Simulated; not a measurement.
# O2H, a composed functional: a self-consistent calculation at fixed positions

Program: an electronic-structure code (development build), plane waves with its own PAW datasets. The cell is a known structure type with other elements put in, then strained and with its atoms displaced. It was generated, and needn't be a real material.

## Input

Lengths are in Å, energies in eV and positions fractional. Keys for the starting density, mixing and convergence are left out.

```yaml
crystal:
  lattice:
    - [-0.016303, 2.124378, 2.113189]
    - [2.01352, 0.006904, 2.089981]
    - [1.989044, 2.076694, 0.031381]
  atoms:
    - { symbol: O, position: [0.29992, 0.177283, 0.26278] }
    - { symbol: O, position: [0.706811, 0.708529, 0.788284] }
    - { symbol: H, position: [0.972627, 0.000174, 0.961161] }
kpoints:
  mp_grid: { grid: [7, 7, 8], shift: [0.5, 0.5, 0.0] }
magnetization:
  spin_polarized: false
scf:
  occupations: { method: fermi_dirac }
  lower_state_search: "off"
hamiltonian:
  pseudopotentials: { kind: paw }
  xc: { exchange: b88, correlation: none }
basis:
  ecutwfc: 420
```

## Result

- Free energy: -1127.1839 eV per cell, -375.7280 eV per atom (its zero depends on the PAW datasets)
- Energy extrapolated to zero smearing: -1127.1567 eV per cell
- Valence electrons: 13
- k-points at the start of the run: 197
- Spin: not polarised

Electrons near each atom are the smooth valence density's integral over a sphere (radii in Å: O 0.95, H 0.66). The spheres may overlap, only waves up to 11 Å⁻¹ are summed, and the values aren't ionic charges.

| Atom | Electrons |
|---|---|
| O 1 | 5.35 |
| O 2 | 5.34 |
| H 3 | 0.42 |

Long-wave Fourier components of the smooth valence density, as its integral over the cell times exp(-iG·r), in electrons:

| h k l | d, Å | Re | Im |
|---|---|---|---|
| 1 0 0 | 2.415 | -1.68 | 0.11 |
| 1 1 1 | 2.389 | 1.11 | 0.29 |
| 0 1 0 | 2.381 | 0.99 | 0.23 |
| 0 0 1 | 2.343 | 0.88 | 0.00 |
| 1 0 1 | 2.096 | -5.68 | 1.23 |
| 1 1 0 | 2.085 | -5.40 | -1.95 |
| 0 1 1 | 2.009 | -5.45 | -1.08 |
| 2 1 1 | 1.498 | 3.28 | 0.59 |
| 1 -1 0 | 1.465 | 3.02 | -1.11 |
| 0 1 -1 | 1.459 | 3.02 | 1.60 |
| 1 2 1 | 1.450 | 3.00 | 1.76 |
| 1 0 -1 | 1.444 | 3.11 | 0.40 |
| 1 1 2 | 1.436 | 3.35 | 0.15 |
| 2 0 1 | 1.274 | 1.16 | -0.16 |

This state isn't known to be the ground state.
